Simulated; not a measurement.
# Co8N4, a composed functional: a self-consistent calculation at fixed positions

Program: an electronic-structure code (development build), plane waves with its own PAW datasets. The cell is disordered. It was generated, and needn't be a real material.

## Input

Lengths are in Å, energies in eV and positions fractional. Keys for the starting density, mixing and convergence are left out.

```yaml
crystal:
  lattice:
    - [4.854757, -0.450849, -0.323041]
    - [-1.019382, 4.902709, -0.680165]
    - [-1.010449, 1.362608, 5.144645]
  atoms:
    - { symbol: Co, position: [0.761815, 0.966713, 0.64407] }
    - { symbol: Co, position: [0.06838, 0.103209, 0.042749] }
    - { symbol: Co, position: [0.562071, 0.094567, 0.217583] }
    - { symbol: Co, position: [0.010662, 0.633948, 0.640684] }
    - { symbol: Co, position: [0.482743, 0.659864, 0.907944] }
    - { symbol: Co, position: [0.936623, 0.593241, 0.176354] }
    - { symbol: Co, position: [0.184806, 0.304212, 0.502023] }
    - { symbol: Co, position: [0.669114, 0.307217, 0.831572] }
    - { symbol: "N", position: [0.279159, 0.013652, 0.79338] }
    - { symbol: "N", position: [0.903232, 0.912471, 0.344278] }
    - { symbol: "N", position: [0.298599, 0.904997, 0.458476] }
    - { symbol: "N", position: [0.363829, 0.583706, 0.242806] }
kpoints:
  mp_grid: { grid: [4, 4, 4], shift: [0.0, 0.0, 0.0] }
magnetization:
  spin_polarized: false
scf:
  occupations: { method: fermi_dirac, width: 0.0227 }
  lower_state_search: "off"
hamiltonian:
  pseudopotentials: { kind: paw }
  xc: { exchange: b88, correlation: pbe }
basis:
  ecutwfc: 420
```

## Result

- Free energy: -42598.2912 eV per cell, -3549.8576 eV per atom (its zero depends on the PAW datasets)
- Energy extrapolated to zero smearing: -42598.2724 eV per cell
- Valence electrons: 156
- k-points at the start of the run: 36
- Spin: not polarised

Electrons near each atom are the smooth valence density's integral over a sphere (radii in Å: Co 1.39, N 1.02). The spheres may overlap, only waves up to 11 Å⁻¹ are summed, and the values aren't ionic charges.

| Atom | Electrons |
|---|---|
| Co 1 | 17.12 |
| Co 2 | 16.94 |
| Co 3 | 16.90 |
| Co 4 | 17.11 |
| Co 5 | 16.86 |
| Co 6 | 16.98 |
| Co 7 | 16.99 |
| Co 8 | 17.05 |
| N 9 | 4.72 |
| N 10 | 4.82 |
| N 11 | 4.65 |
| N 12 | 4.56 |

Long-wave Fourier components of the smooth valence density, as its integral over the cell times exp(-iG·r), in electrons:

| h k l | d, Å | Re | Im |
|---|---|---|---|
| 0 0 1 | 5.196 | 5.29 | 8.12 |
| 0 1 0 | 4.833 | 5.73 | -4.02 |
| 1 0 0 | 4.552 | 11.8 | 7.97 |
| 1 0 -1 | 3.923 | -5.79 | 13.2 |
| 1 -1 0 | 3.829 | -5.34 | 1.47 |
| 0 1 1 | 3.697 | -6.26 | -6.41 |
| 1 -1 -1 | 3.575 | 7.97 | -11.9 |
| 0 1 -1 | 3.399 | 1.24 | 3.98 |
| 1 0 1 | 3.076 | -23.1 | 3.70 |
| 1 1 0 | 2.962 | -10.4 | 13.0 |
| 1 -1 1 | 2.749 | -3.91 | -3.08 |
| 1 1 -1 | 2.698 | 25.5 | -43.6 |
| 0 0 2 | 2.598 | -6.28 | -16.8 |
| 1 0 -2 | 2.534 | 6.89 | 7.34 |

This state isn't known to be the ground state.
